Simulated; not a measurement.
# Au4Pb8, r2SCAN: a self-consistent calculation at fixed positions

Program: an electronic-structure code (development build), plane waves with its own PAW datasets. The cell is strained, with displaced atoms. It was generated, and needn't be a real material.

## Input

Lengths are in Å, energies in eV and positions fractional. Keys for the starting density, mixing and convergence are left out.

```yaml
crystal:
  lattice:
    - [-7.257862, 0.093213, 5.293218]
    - [3.726669, -3.629526, 2.712833]
    - [3.727427, 3.724256, 2.834543]
  atoms:
    - { symbol: Au, position: [0.121382, 0.119473, 0.131069] }
    - { symbol: Au, position: [0.629109, 0.632967, 0.63004] }
    - { symbol: Au, position: [0.371956, 0.378897, 0.369979] }
    - { symbol: Au, position: [0.87255, 0.866737, 0.879386] }
    - { symbol: Pb, position: [0.422429, 0.914496, 0.2627] }
    - { symbol: Pb, position: [0.918849, 0.425175, 0.751698] }
    - { symbol: Pb, position: [0.33293, 0.505517, 0.823976] }
    - { symbol: Pb, position: [0.832646, 0.991773, 0.337171] }
    - { symbol: Pb, position: [0.086448, 0.591374, 0.250144] }
    - { symbol: Pb, position: [0.582214, 0.083279, 0.751267] }
    - { symbol: Pb, position: [0.156864, 0.988454, 0.675476] }
    - { symbol: Pb, position: [0.672803, 0.492551, 0.165484] }
kpoints:
  mp_grid: { grid: [2, 3, 3], shift: [0.0, 0.5, 0.0] }
magnetization:
  spin_polarized: false
scf:
  occupations: { method: fermi_dirac }
  lower_state_search: "off"
hamiltonian:
  pseudopotentials: { kind: paw }
  xc: r2scan
basis:
  ecutwfc: 500
```

## Result

- Free energy: -148021.2216 eV per cell, -12335.1018 eV per atom (its zero depends on the PAW datasets)
- Energy extrapolated to zero smearing: -148021.1667 eV per cell
- Valence electrons: 188
- k-points at the start of the run: 10
- Spin: not polarised

Electrons near each atom are the smooth valence density's integral over a sphere (radii in Å: Au 1.40, Pb 1.40). The spheres may overlap, only waves up to 11 Å⁻¹ are summed, and the values aren't ionic charges.

| Atom | Electrons |
|---|---|
| Au 1 | 17.97 |
| Au 2 | 18.00 |
| Au 3 | 17.94 |
| Au 4 | 18.02 |
| Pb 5 | 12.03 |
| Pb 6 | 12.03 |
| Pb 7 | 12.01 |
| Pb 8 | 12.04 |
| Pb 9 | 12.04 |
| Pb 10 | 12.02 |
| Pb 11 | 12.03 |
| Pb 12 | 12.02 |

Long-wave Fourier components of the smooth valence density, as its integral over the cell times exp(-iG·r), in electrons:

| h k l | d, Å | Re | Im |
|---|---|---|---|
| 1 0 0 | 8.577 | 1.43 | 1.18 |
| 0 0 1 | 5.738 | -0.30 | 0.06 |
| 0 1 0 | 5.586 | 0.00 | 4.26 |
| 1 -1 0 | 5.200 | 41.1 | -0.56 |
| 1 0 -1 | 5.197 | 42.5 | 1.29 |
| 1 -1 -1 | 4.526 | 0.03 | -1.92 |
| 0 1 1 | 4.436 | -2.59 | -1.53 |
| 1 0 1 | 4.432 | -0.01 | 0.86 |
| 1 1 0 | 4.291 | -0.43 | 1.68 |
| 2 0 0 | 4.289 | -0.15 | -0.83 |
| 2 -1 0 | 3.804 | 3.47 | -2.05 |
| 2 0 -1 | 3.756 | -0.71 | -0.82 |
| 2 -1 -1 | 3.676 | 18.8 | 1.48 |
| 0 1 -1 | 3.675 | 19.6 | 0.34 |

This state isn't known to be the ground state.
